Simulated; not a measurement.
# Os4Se8, PBEsol with spin-orbit coupling: a self-consistent calculation at fixed positions

Program: an electronic-structure code (development build), plane waves with its own PAW datasets. The cell is strained, with displaced atoms. It was generated, and needn't be a real material.

## Input

Lengths are in Å, energies in eV and positions fractional. Keys for the starting density, mixing and convergence are left out.

```yaml
crystal:
  lattice:
    - [6.021355, -0.033484, 0.075959]
    - [-0.033484, 6.037332, -0.009434]
    - [0.075959, -0.009434, 6.091283]
  atoms:
    - { symbol: Os, position: [0.002221, 0.010475, 0.010838] }
    - { symbol: Os, position: [0.500385, 0.990436, 0.494548] }
    - { symbol: Os, position: [0.472687, 0.517771, 0.997315] }
    - { symbol: Os, position: [0.99911, 0.487907, 0.498713] }
    - { symbol: Se, position: [0.39373, 0.407366, 0.352825] }
    - { symbol: Se, position: [0.126827, 0.613089, 0.882926] }
    - { symbol: Se, position: [0.904708, 0.122127, 0.581688] }
    - { symbol: Se, position: [0.616864, 0.915311, 0.132769] }
    - { symbol: Se, position: [0.606365, 0.6313, 0.587651] }
    - { symbol: Se, position: [0.898955, 0.345276, 0.10733] }
    - { symbol: Se, position: [0.114773, 0.851425, 0.356142] }
    - { symbol: Se, position: [0.340583, 0.093517, 0.863215] }
kpoints:
  mp_grid: { grid: [3, 3, 3], shift: [0.0, 0.0, 0.5] }
magnetization:
  noncollinear: true
  spin_orbit: true
scf:
  occupations: { method: fermi_dirac, width: 0.0489 }
hamiltonian:
  pseudopotentials: { kind: paw_fr }
  xc: pbesol
basis:
  ecutwfc: 420
```

## Result

- Free energy: -88512.9475 eV per cell, -7376.0790 eV per atom (its zero depends on the PAW datasets)
- Energy extrapolated to zero smearing: -88512.9461 eV per cell
- Valence electrons: 192
- k-points at the start of the run: 14
- Spin: spinor wavefunctions, with every site's spin moment under 0.01 μB

Electrons near each atom are the smooth valence density's integral over a sphere (radii in Å: Os 1.40, Se 1.40). The spheres may overlap, only waves up to 11 Å⁻¹ are summed, and the values aren't ionic charges.

| Atom | Electrons |
|---|---|
| Os 1 | 15.34 |
| Os 2 | 15.03 |
| Os 3 | 14.94 |
| Os 4 | 15.02 |
| Se 5 | 15.34 |
| Se 6 | 15.33 |
| Se 7 | 15.23 |
| Se 8 | 15.28 |
| Se 9 | 15.30 |
| Se 10 | 15.41 |
| Se 11 | 15.27 |
| Se 12 | 15.32 |

Long-wave Fourier components of the smooth valence density, as its integral over the cell times exp(-iG·r), in electrons:

| h k l | d, Å | Re | Im |
|---|---|---|---|
| 0 0 1 | 6.090 | -1.37 | -8.52 |
| 0 1 0 | 6.037 | 2.51 | 1.43 |
| 1 0 0 | 6.020 | 3.44 | -8.00 |
| 1 0 1 | 4.336 | 8.26 | -6.49 |
| 0 1 -1 | 4.294 | 2.86 | -3.15 |
| 1 -1 0 | 4.286 | -1.98 | 13.3 |
| 0 1 1 | 4.281 | 2.51 | -4.95 |
| 1 1 0 | 4.239 | 5.52 | -4.59 |
| 1 0 -1 | 4.229 | -1.39 | -8.64 |
| 1 -1 1 | 3.538 | 7.29 | 1.18 |
| 1 1 1 | 3.505 | 14.3 | -3.58 |
| 1 -1 -1 | 3.473 | -0.95 | 0.37 |
| 1 1 -1 | 3.454 | -1.79 | 8.98 |
| 0 0 2 | 3.045 | 42.7 | 1.91 |

This state isn't known to be the ground state.
